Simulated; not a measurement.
# Au2Si2Ce, PBE: a self-consistent calculation at fixed positions

Program: an electronic-structure code (development build), plane waves with its own PAW datasets. The cell matches entry 1510380 of the Crystallography Open Database, at 1.016 times its volume per atom.

## Input

Lengths are in Å, energies in eV and positions fractional. Keys for the starting density, mixing and convergence are left out.

```yaml
crystal:
  lattice:
    - [0.0, 4.322584, 0.0]
    - [4.322584, 0.0, 0.0]
    - [2.161292, 2.161292, -5.13202]
  atoms:
    - { symbol: Au, position: [0.75, 0.25, 0.5] }
    - { symbol: Au, position: [0.25, 0.75, 0.5] }
    - { symbol: Si, position: [0.3877, 0.3877, 0.2246] }
    - { symbol: Si, position: [0.6123, 0.6123, 0.7754] }
    - { symbol: Ce, position: [0.0, 0.0, 0.0] }
kpoints:
  mp_grid: { grid: [5, 5, 4], shift: [0.5, 0.5, 0.0] }
magnetization:
  spin_polarized: false
scf:
  occupations: { method: fermi_dirac }
  lower_state_search: "off"
hamiltonian:
  pseudopotentials: { kind: paw }
  xc: pbe
basis:
  ecutwfc: 420
```

## Result

- Free energy: -34148.9031 eV per cell, -6829.7806 eV per atom (its zero depends on the PAW datasets)
- Energy extrapolated to zero smearing: -34148.7899 eV per cell
- Valence electrons: 58
- k-points at the start of the run: 33
- Spin: not polarised

Electrons near each atom are the smooth valence density's integral over a sphere (radii in Å: Au 1.40, Si 1.40, Ce 1.40). The spheres may overlap, only waves up to 11 Å⁻¹ are summed, and the values aren't ionic charges.

| Atom | Electrons |
|---|---|
| Au 1 | 18.01 |
| Au 2 | 18.01 |
| Si 3 | 3.56 |
| Si 4 | 3.56 |
| Ce 5 | 9.29 |

Long-wave Fourier components of the smooth valence density, as its integral over the cell times exp(-iG·r), in electrons:

| h k l | d, Å | Re | Im |
|---|---|---|---|
| 0 0 1 | 5.132 | -22.6 | 0.00 |
| 0 1 0 | 3.984 | 3.71 | 0.00 |
| 0 1 1 | 3.984 | 3.71 | 0.00 |
| 1 0 0 | 3.984 | 3.71 | 0.00 |
| 1 0 1 | 3.984 | 3.71 | 0.00 |
| 1 1 1 | 3.057 | -16.9 | 0.00 |
| 1 -1 0 | 3.057 | -16.9 | 0.00 |
| 0 1 2 | 2.683 | 4.36 | 0.00 |
| 0 1 -1 | 2.683 | 4.36 | 0.00 |
| 1 0 2 | 2.683 | 4.36 | 0.00 |
| 1 0 -1 | 2.683 | 4.36 | 0.00 |
| 1 1 0 | 2.626 | 24.2 | 0.00 |
| 1 1 2 | 2.626 | 24.2 | 0.00 |
| 1 -1 1 | 2.626 | 24.2 | 0.00 |

This state isn't known to be the ground state.
